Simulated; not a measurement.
# MnNbP6, PBE with spin-orbit coupling: a self-consistent calculation at fixed positions

Program: an electronic-structure code (development build), plane waves with its own PAW datasets. The cell is a known structure type with other elements put in, then strained and with its atoms displaced. It was generated, and needn't be a real material.

## Input

Lengths are in Å, energies in eV and positions fractional. Keys for the starting density, mixing and convergence are left out.

```yaml
crystal:
  lattice:
    - [6.070885, -0.37239, -0.040582]
    - [-3.357942, 5.683126, -0.047722]
    - [0.178829, -3.734615, 5.389153]
  atoms:
    - { symbol: Mn, position: [0.491334, 0.01113, 0.500892], spin: 4.5, spin_axis: [0.9981, -0.06122, -0.00667] }
    - { symbol: Nb, position: [0.001143, 0.988885, 0.993499], spin: 1, spin_axis: [0.9981, -0.06122, -0.00667] }
    - { symbol: P, position: [0.33345, 0.482005, 0.237761] }
    - { symbol: P, position: [0.779481, 0.141528, 0.26922] }
    - { symbol: P, position: [0.1602, 0.900064, 0.252712] }
    - { symbol: P, position: [0.671105, 0.53703, 0.763972] }
    - { symbol: P, position: [0.239915, 0.882818, 0.748933] }
    - { symbol: P, position: [0.869079, 0.088069, 0.752983] }
kpoints:
  mp_grid: { grid: [4, 4, 4], shift: [0.5, 0.5, 0.0] }
magnetization:
  noncollinear: true
  spin_orbit: true
scf:
  occupations: { method: fermi_dirac, width: 0.0624 }
hamiltonian:
  pseudopotentials: { kind: paw_fr }
  xc: pbe
basis:
  ecutwfc: 420
```

## Result

- Free energy: -12979.7195 eV per cell, -1622.4649 eV per atom (its zero depends on the PAW datasets)
- Energy extrapolated to zero smearing: -12979.6787 eV per cell
- Valence electrons: 58
- k-points at the start of the run: 64
- Spin: spinor wavefunctions
- Total spin moment of the cell: about (1.4, 0.7, -0.3) μB

Electrons near each atom are the smooth valence density's integral over a sphere (radii in Å: Mn 1.40, Nb 1.40, P 1.39). The spheres may overlap, only waves up to 11 Å⁻¹ are summed, and the values aren't ionic charges. The spin moments are the program's own, under a smooth weight round each atom that overlaps its neighbours', so an atom can show some of a neighbour's spin and they needn't add up to the total.

| Atom | Electrons | Spin moment (x, y, z), μB |
|---|---|---|
| Mn 1 | 14.85 | 1.41, 0.68, -0.27 |
| Nb 2 | 12.53 | -0.01, -0.01, 0.00 |
| P 3 | 4.36 | 0.00, 0.00, 0.00 |
| P 4 | 4.31 | -0.01, 0.00, 0.00 |
| P 5 | 4.33 | -0.05, -0.02, 0.01 |
| P 6 | 4.70 | -0.01, -0.01, 0.00 |
| P 7 | 4.47 | -0.03, -0.01, 0.00 |
| P 8 | 4.23 | 0.05, 0.03, -0.01 |

Long-wave Fourier components of the smooth valence density, as its integral over the cell times exp(-iG·r), in electrons:

| h k l | d, Å | Re | Im |
|---|---|---|---|
| 0 0 1 | 5.342 | -2.60 | 0.54 |
| 1 -1 0 | 5.268 | -2.26 | -2.39 |
| 0 1 -1 | 5.216 | -1.23 | 0.82 |
| 1 0 0 | 4.770 | -1.26 | -1.12 |
| 1 -1 1 | 4.575 | 26.3 | 2.11 |
| 0 1 0 | 4.460 | 25.2 | 0.04 |
| 1 0 -1 | 4.314 | 25.4 | -0.07 |
| 1 -2 1 | 3.299 | 12.6 | 1.65 |
| 0 1 -2 | 3.273 | 16.0 | -1.36 |
| 1 -1 -1 | 3.255 | 16.4 | -0.31 |
| 1 0 1 | 3.097 | 15.0 | 0.87 |
| 2 -1 0 | 3.019 | 13.0 | 2.08 |
| 1 1 -1 | 2.966 | 13.0 | 0.42 |
| 1 -2 2 | 2.827 | 2.67 | -2.42 |

This state isn't known to be the ground state.
